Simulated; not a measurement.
# Na2TeC2, r2SCAN: a self-consistent calculation at fixed positions

Program: an electronic-structure code (development build), plane waves with its own PAW datasets. The cell is disordered. It was generated, and needn't be a real material.

## Input

Lengths are in Å, energies in eV and positions fractional. Keys for the starting density, mixing and convergence are left out.

```yaml
crystal:
  lattice:
    - [4.473373, 1.024866, -1.573388]
    - [-0.141288, 4.969409, 0.17735]
    - [3.496905, 1.328362, 3.813848]
  atoms:
    - { symbol: Na, position: [0.109693, 0.880262, 0.498375] }
    - { symbol: Na, position: [0.45716, 0.594883, 0.928284] }
    - { symbol: Te, position: [0.791297, 0.455424, 0.331848] }
    - { symbol: C, position: [0.124956, 0.327637, 0.732934] }
    - { symbol: C, position: [0.948729, 0.952033, 0.05519] }
kpoints:
  mp_grid: { grid: [4, 4, 4], shift: [0.5, 0.5, 0.0] }
magnetization:
  spin_polarized: false
scf:
  occupations: { method: gaussian, width: 0.2252 }
  lower_state_search: "off"
hamiltonian:
  pseudopotentials: { kind: paw }
  xc: r2scan
basis:
  ecutwfc: 500
```

## Result

- Free energy: -10466.8110 eV per cell, -2093.3622 eV per atom (its zero depends on the PAW datasets)
- Energy extrapolated to zero smearing: -10466.7772 eV per cell
- Valence electrons: 42
- k-points at the start of the run: 32
- Spin: not polarised

Electrons near each atom are the smooth valence density's integral over a sphere (radii in Å: Na 1.40, Te 1.40, C 1.06). The spheres may overlap, only waves up to 11 Å⁻¹ are summed, and the values aren't ionic charges.

| Atom | Electrons |
|---|---|
| Na 1 | 8.25 |
| Na 2 | 8.25 |
| Te 3 | 13.95 |
| C 4 | 3.05 |
| C 5 | 3.12 |

Long-wave Fourier components of the smooth valence density, as its integral over the cell times exp(-iG·r), in electrons:

| h k l | d, Å | Re | Im |
|---|---|---|---|
| 0 1 0 | 4.796 | -11.3 | 4.18 |
| 0 0 1 | 4.735 | -4.25 | -5.60 |
| 1 0 0 | 4.380 | 6.81 | 3.72 |
| 1 0 1 | 4.145 | 1.94 | -6.19 |
| 0 1 1 | 3.776 | -4.31 | 5.71 |
| 1 1 1 | 3.612 | -5.90 | 3.76 |
| 1 1 0 | 3.361 | 13.4 | -11.2 |
| 1 -1 0 | 3.121 | 3.25 | -7.63 |
| 0 1 -1 | 3.071 | -1.51 | -2.68 |
| 1 -1 1 | 2.810 | -3.67 | 19.9 |
| 1 0 -1 | 2.719 | -19.5 | 3.11 |
| 1 0 2 | 2.553 | -5.17 | -11.5 |
| 1 1 2 | 2.548 | 21.3 | 8.83 |
| 1 -1 -1 | 2.441 | 15.3 | 8.23 |

This state isn't known to be the ground state.
